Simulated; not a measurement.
# TlSi2, r2SCAN: a self-consistent calculation at fixed positions

Program: an electronic-structure code (development build), plane waves with its own PAW datasets. The cell is a crystal's, with a point defect. It was generated, and needn't be a real material.

## Input

Lengths are in Å, energies in eV and positions fractional. Keys for the starting density, mixing and convergence are left out.

```yaml
crystal:
  lattice:
    - [3.955904, 0.138442, 0.019475]
    - [-1.858057, 3.306687, -0.069082]
    - [0.020629, -0.072586, 4.157136]
  atoms:
    - { symbol: Tl, position: [0.943539, 0.939093, 0.002627] }
    - { symbol: Si, position: [0.301399, 0.572206, 0.470533] }
    - { symbol: Si, position: [0.679549, 0.312413, 0.499417] }
kpoints:
  mp_grid: { grid: [5, 5, 4], shift: [0.5, 0.5, 0.0] }
magnetization:
  spin_polarized: false
scf:
  occupations: { method: fermi_dirac, width: 0.0791 }
  lower_state_search: "off"
hamiltonian:
  pseudopotentials: { kind: paw }
  xc: r2scan
basis:
  ecutwfc: 500
```

## Result

- Free energy: -12734.4785 eV per cell, -4244.8262 eV per atom (its zero depends on the PAW datasets)
- Energy extrapolated to zero smearing: -12734.4668 eV per cell
- Valence electrons: 21
- k-points at the start of the run: 51
- Spin: not polarised

Electrons near each atom are the smooth valence density's integral over a sphere (radii in Å: Tl 1.40, Si 1.40). The spheres may overlap, only waves up to 11 Å⁻¹ are summed, and the values aren't ionic charges.

| Atom | Electrons |
|---|---|
| Tl 1 | 11.39 |
| Si 2 | 3.72 |
| Si 3 | 3.72 |

Long-wave Fourier components of the smooth valence density, as its integral over the cell times exp(-iG·r), in electrons:

| h k l | d, Å | Re | Im |
|---|---|---|---|
| 0 0 1 | 4.155 | 5.01 | -0.53 |
| 1 0 0 | 3.517 | 6.39 | 2.72 |
| 0 1 0 | 3.368 | 5.33 | 2.19 |
| 1 -1 0 | 3.306 | 6.54 | 0.12 |
| 1 0 -1 | 2.695 | 6.39 | 2.18 |
| 1 0 1 | 2.674 | 6.13 | 2.08 |
| 0 1 -1 | 2.663 | 6.45 | 2.58 |
| 1 -1 1 | 2.622 | 6.56 | -0.41 |
| 0 1 1 | 2.572 | 6.24 | 2.49 |
| 1 -1 -1 | 2.553 | 6.08 | -0.23 |
| 0 0 2 | 2.078 | 4.37 | -0.08 |
| 1 1 0 | 2.014 | 2.82 | 2.58 |
| 2 -1 0 | 1.974 | 3.33 | 1.22 |
| 1 -2 0 | 1.895 | 2.91 | -1.19 |

This state isn't known to be the ground state.
